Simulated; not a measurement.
# PdRb2Br6, PBE: a self-consistent calculation at fixed positions

Program: an electronic-structure code (development build), plane waves with its own PAW datasets. The cell matches entry 1010637 of the Crystallography Open Database, at 0.983 times its volume per atom.

## Input

Lengths are in Å, energies in eV and positions fractional. Keys for the starting density, mixing and convergence are left out.

```yaml
crystal:
  lattice:
    - [0.0, 4.981526, 4.981526]
    - [4.981526, 0.0, 4.981526]
    - [4.981526, 4.981526, 0.0]
  atoms:
    - { symbol: Pd, position: [0.0, 0.0, 0.0] }
    - { symbol: Rb, position: [0.25, 0.25, 0.25] }
    - { symbol: Rb, position: [0.75, 0.75, 0.75] }
    - { symbol: Br, position: [0.75, 0.25, 0.25] }
    - { symbol: Br, position: [0.25, 0.75, 0.25] }
    - { symbol: Br, position: [0.25, 0.75, 0.75] }
    - { symbol: Br, position: [0.75, 0.25, 0.75] }
    - { symbol: Br, position: [0.25, 0.25, 0.75] }
    - { symbol: Br, position: [0.75, 0.75, 0.25] }
kpoints:
  mp_grid: { grid: [3, 3, 3], shift: [0.0, 0.0, 0.0] }
magnetization:
  spin_polarized: false
scf:
  occupations: { method: fermi_dirac }
  lower_state_search: "off"
hamiltonian:
  pseudopotentials: { kind: paw }
  xc: pbe
basis:
  ecutwfc: 420
```

## Result

- Free energy: -30214.9069 eV per cell, -3357.2119 eV per atom (its zero depends on the PAW datasets)
- Energy extrapolated to zero smearing: -30214.8870 eV per cell
- Valence electrons: 78
- k-points at the start of the run: 4
- Spin: not polarised

Electrons near each atom are the smooth valence density's integral over a sphere (radii in Å: Pd 1.40, Rb 1.40, Br 1.40). The spheres may overlap, only waves up to 11 Å⁻¹ are summed, and the values aren't ionic charges.

| Atom | Electrons |
|---|---|
| Pd 1 | 17.35 |
| Rb 2 | 7.47 |
| Rb 3 | 7.47 |
| Br 4 | 6.07 |
| Br 5 | 6.07 |
| Br 6 | 6.07 |
| Br 7 | 6.07 |
| Br 8 | 6.07 |
| Br 9 | 6.07 |

Long-wave Fourier components of the smooth valence density, as its integral over the cell times exp(-iG·r), in electrons:

| h k l | d, Å | Re | Im |
|---|---|---|---|
| 0 0 1 | 5.752 | 15.7 | 0.00 |
| 0 1 0 | 5.752 | 15.7 | 0.00 |
| 1 0 0 | 5.752 | 15.7 | 0.00 |
| 1 1 1 | 5.752 | 15.7 | 0.00 |
| 0 1 1 | 4.981 | 12.1 | 0.00 |
| 1 0 1 | 4.981 | 12.1 | 0.00 |
| 1 1 0 | 4.981 | 12.1 | 0.00 |
| 0 1 -1 | 3.522 | 15.3 | 0.00 |
| 1 0 -1 | 3.522 | 15.3 | 0.00 |
| 1 1 2 | 3.522 | 15.3 | 0.00 |
| 1 2 1 | 3.522 | 15.3 | 0.00 |
| 1 -1 0 | 3.522 | 15.3 | 0.00 |
| 2 1 1 | 3.522 | 15.3 | 0.00 |
| 0 1 2 | 3.004 | 11.6 | 0.00 |

This state isn't known to be the ground state.
